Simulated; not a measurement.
# Cu4S4, r2SCAN with spin-orbit coupling: a self-consistent calculation at fixed positions

Program: an electronic-structure code (development build), plane waves with its own PAW datasets. The cell is a known structure type with other elements put in, then strained and with its atoms displaced. It was generated, and needn't be a real material.

## Input

Lengths are in Å, energies in eV and positions fractional. Keys for the starting density, mixing and convergence are left out.

```yaml
crystal:
  lattice:
    - [0.080787, 4.994316, -0.057957]
    - [5.284218, 0.080787, -0.094807]
    - [2.777533, 2.595645, -5.342757]
  atoms:
    - { symbol: Cu, position: [0.026165, 0.001576, 0.01067], spin: 1, spin_axis: [0.42358, 0.39585, -0.81479] }
    - { symbol: Cu, position: [0.743436, 0.248177, 0.497464], spin: 1, spin_axis: [0.42358, 0.39585, -0.81479] }
    - { symbol: Cu, position: [0.495435, 0.454468, 0.020517], spin: 1, spin_axis: [0.42358, 0.39585, -0.81479] }
    - { symbol: Cu, position: [0.250891, 0.732024, 0.507537], spin: 1, spin_axis: [0.42358, 0.39585, -0.81479] }
    - { symbol: S, position: [0.34939, 0.274323, 0.776478] }
    - { symbol: S, position: [0.643291, 0.123621, 0.252026] }
    - { symbol: S, position: [0.880119, 0.916694, 0.762582] }
    - { symbol: S, position: [0.064491, 0.626788, 0.251676] }
kpoints:
  mp_grid: { grid: [4, 4, 4], shift: [0.5, 0.5, 0.5] }
magnetization:
  noncollinear: true
  spin_orbit: true
scf:
  occupations: { method: fermi_dirac }
hamiltonian:
  pseudopotentials: { kind: paw_fr }
  xc: r2scan
basis:
  ecutwfc: 500
```

## Result

- Free energy: -30139.4764 eV per cell, -3767.4345 eV per atom (its zero depends on the PAW datasets)
- Energy extrapolated to zero smearing: -30139.3923 eV per cell
- Valence electrons: 100
- k-points at the start of the run: 64
- Spin: spinor wavefunctions, with every site's spin moment under 0.01 μB

Electrons near each atom are the smooth valence density's integral over a sphere (radii in Å: Cu 1.40, S 1.32). The spheres may overlap, only waves up to 11 Å⁻¹ are summed, and the values aren't ionic charges.

| Atom | Electrons |
|---|---|
| Cu 1 | 19.99 |
| Cu 2 | 19.29 |
| Cu 3 | 18.54 |
| Cu 4 | 18.39 |
| S 5 | 6.16 |
| S 6 | 5.59 |
| S 7 | 5.38 |
| S 8 | 5.74 |

Long-wave Fourier components of the smooth valence density, as the integral over the cell of the density times exp(-iG·r), in electrons:

| h k l | d, Å | Re | Im |
|---|---|---|---|
| 0 0 1 | 5.263 | 0.84 | -2.92 |
| 0 1 1 | 4.788 | 3.07 | -1.40 |
| 0 1 0 | 4.654 | 2.06 | -7.00 |
| 1 0 1 | 4.549 | 3.38 | -3.08 |
| 1 0 0 | 4.473 | 0.82 | -2.14 |
| 1 1 1 | 3.684 | -0.03 | -2.84 |
| 1 -1 0 | 3.573 | -0.79 | -6.65 |
| 1 1 2 | 3.078 | 58.5 | -12.4 |
| 0 1 2 | 2.971 | -1.04 | -1.09 |
| 1 -1 -1 | 2.967 | 58.2 | -13.7 |
| 1 1 0 | 2.962 | 54.9 | 13.3 |
| 1 -1 1 | 2.944 | 56.4 | -1.00 |
| 1 0 2 | 2.900 | -3.55 | -1.80 |
| 0 1 -1 | 2.876 | 2.38 | -6.84 |

This state isn't known to be the ground state.
